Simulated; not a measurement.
# RbZnF3, PBE: a self-consistent calculation at fixed positions

Program: an electronic-structure code (development build), plane waves with its own PAW datasets. The cell is a known structure type with other elements put in, then strained and with its atoms displaced. It was generated, and needn't be a real material.

## Input

Lengths are in Å, energies in eV and positions fractional. Keys for the starting density, mixing and convergence are left out.

```yaml
crystal:
  lattice:
    - [4.307698, -0.018586, -0.011163]
    - [-0.018586, 4.258964, 0.023138]
    - [-0.011163, 0.023138, 4.336935]
  atoms:
    - { symbol: Rb, position: [0.98664, 0.005754, 0.002761] }
    - { symbol: Zn, position: [0.481194, 0.507232, 0.496353] }
    - { symbol: F, position: [0.004813, 0.502993, 0.504366] }
    - { symbol: F, position: [0.498824, 0.016148, 0.520286] }
    - { symbol: F, position: [0.502809, 0.507407, 0.006726] }
kpoints:
  mp_grid: { grid: [4, 4, 4], shift: [0.5, 0.5, 0.0] }
magnetization:
  spin_polarized: false
scf:
  occupations: { method: fermi_dirac }
  lower_state_search: "off"
hamiltonian:
  pseudopotentials: { kind: paw }
  xc: pbe
basis:
  ecutwfc: 420
```

## Result

- Free energy: -9015.6323 eV per cell, -1803.1265 eV per atom (its zero depends on the PAW datasets)
- Energy extrapolated to zero smearing: -9015.6323 eV per cell
- Valence electrons: 42
- k-points at the start of the run: 32
- Spin: not polarised

Electrons near each atom are the smooth valence density's integral over a sphere (radii in Å: Rb 1.40, Zn 1.40, F 0.96). The spheres may overlap, only waves up to 11 Å⁻¹ are summed, and the values aren't ionic charges.

| Atom | Electrons |
|---|---|
| Rb 1 | 7.51 |
| Zn 2 | 11.07 |
| F 3 | 6.68 |
| F 4 | 6.69 |
| F 5 | 6.68 |

Long-wave Fourier components of the smooth valence density, as its integral over the cell times exp(-iG·r), in electrons:

| h k l | d, Å | Re | Im |
|---|---|---|---|
| 0 0 1 | 4.337 | -9.99 | 0.39 |
| 1 0 0 | 4.308 | -10.0 | -0.77 |
| 0 1 0 | 4.259 | -10.1 | -0.01 |
| 1 0 -1 | 3.064 | 7.01 | 1.87 |
| 0 1 1 | 3.055 | 7.26 | 1.09 |
| 1 0 1 | 3.048 | 6.98 | 1.47 |
| 1 -1 0 | 3.042 | 6.97 | 1.50 |
| 0 1 -1 | 3.022 | 7.02 | -0.73 |
| 1 1 0 | 3.015 | 7.02 | 1.26 |
| 1 -1 -1 | 2.503 | 10.2 | 0.94 |
| 1 1 1 | 2.481 | 10.1 | -2.60 |
| 1 -1 1 | 2.477 | 10.3 | -1.44 |
| 1 1 -1 | 2.471 | 10.1 | -0.23 |
| 0 0 2 | 2.168 | 22.0 | -1.45 |

This state isn't known to be the ground state.
